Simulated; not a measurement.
# In3ErH8Ge2Ni4, PBE: a self-consistent calculation at fixed positions

Program: an electronic-structure code (development build), plane waves with its own PAW datasets. The cell is a stack of two films. It was generated, and needn't be a real material.

## Input

Lengths are in Å, energies in eV and positions fractional. Keys for the starting density, mixing and convergence are left out.

```yaml
crystal:
  lattice:
    - [4.574088, -0.010105, 0.020712]
    - [0.03965, -4.362332, 0.034761]
    - [0.053445, -0.089354, 11.542183]
  atoms:
    - { symbol: In, position: [0.123768, 0.186696, 0.300315] }
    - { symbol: In, position: [0.110811, 0.661301, 0.097575] }
    - { symbol: In, position: [0.644882, 0.161585, 0.095213] }
    - { symbol: Er, position: [0.582658, 0.668409, 0.304678] }
    - { symbol: H, position: [0.083922, 0.154403, 0.843424] }
    - { symbol: H, position: [0.516138, 0.617416, 0.828161] }
    - { symbol: Ge, position: [0.773111, 0.818546, 0.570314] }
    - { symbol: H, position: [0.025346, 0.069299, 0.508349] }
    - { symbol: H, position: [0.553668, 0.601134, 0.627081] }
    - { symbol: H, position: [0.224735, 0.27388, 0.717563] }
    - { symbol: H, position: [0.399336, 0.457212, 0.968242] }
    - { symbol: H, position: [0.547072, 0.061558, 0.57726] }
    - { symbol: H, position: [0.994094, 0.612246, 0.564892] }
    - { symbol: Ge, position: [0.28949, 0.354434, 0.847343] }
    - { symbol: Ni, position: [0.7799, 0.373604, 0.437092] }
    - { symbol: Ni, position: [0.21064, 0.848593, 0.70082] }
    - { symbol: Ni, position: [0.784405, 0.259351, 0.698975] }
    - { symbol: Ni, position: [0.334766, 0.826412, 0.438625] }
kpoints:
  mp_grid: { grid: [4, 4, 2], shift: [0.0, 0.0, 0.0] }
magnetization:
  spin_polarized: false
scf:
  occupations: { method: fermi_dirac }
  lower_state_search: "off"
hamiltonian:
  pseudopotentials: { kind: paw }
  xc: pbe
basis:
  ecutwfc: 420
```

## Result

- Free energy: -60941.2929 eV per cell, -3385.6274 eV per atom (its zero depends on the PAW datasets)
- Energy extrapolated to zero smearing: -60940.9135 eV per cell
- Valence electrons: 169
- k-points at the start of the run: 20
- Spin: not polarised

Electrons near each atom are the smooth valence density's integral over a sphere (radii in Å: In 1.40, Er 1.40, H 0.66, Ge 1.40, Ni 1.38). The spheres may overlap, only waves up to 11 Å⁻¹ are summed, and the values aren't ionic charges.

| Atom | Electrons |
|---|---|
| In 1 | 11.70 |
| In 2 | 11.44 |
| In 3 | 11.42 |
| Er 4 | 20.83 |
| H 5 | 0.86 |
| H 6 | 0.64 |
| Ge 7 | 14.05 |
| H 8 | 0.65 |
| H 9 | 0.71 |
| H 10 | 0.69 |
| H 11 | 0.69 |
| H 12 | 0.71 |
| H 13 | 0.80 |
| Ge 14 | 13.78 |
| Ni 15 | 17.93 |
| Ni 16 | 17.36 |
| Ni 17 | 17.36 |
| Ni 18 | 18.15 |

Long-wave Fourier components of the smooth valence density, as its integral over the cell times exp(-iG·r), in electrons:

| h k l | d, Å | Re | Im |
|---|---|---|---|
| 0 0 1 | 11.541 | -40.2 | -4.60 |
| 0 0 2 | 5.770 | -14.6 | 3.40 |
| 1 0 0 | 4.574 | -6.50 | 4.43 |
| 0 1 0 | 4.362 | -3.52 | 6.76 |
| 1 0 1 | 4.265 | 10.8 | -5.46 |
| 1 0 -1 | 4.239 | -5.73 | -31.9 |
| 0 1 1 | 4.101 | 6.32 | -9.11 |
| 0 1 -1 | 4.059 | -19.4 | -27.8 |
| 0 0 3 | 3.847 | 15.9 | -33.7 |
| 1 0 2 | 3.600 | 16.4 | -5.99 |
| 1 0 -2 | 3.569 | -17.4 | 28.1 |
| 0 1 2 | 3.506 | 8.14 | -10.7 |
| 0 1 -2 | 3.454 | -7.91 | 27.5 |
| 1 1 0 | 3.174 | 28.2 | -27.0 |

This state isn't known to be the ground state.
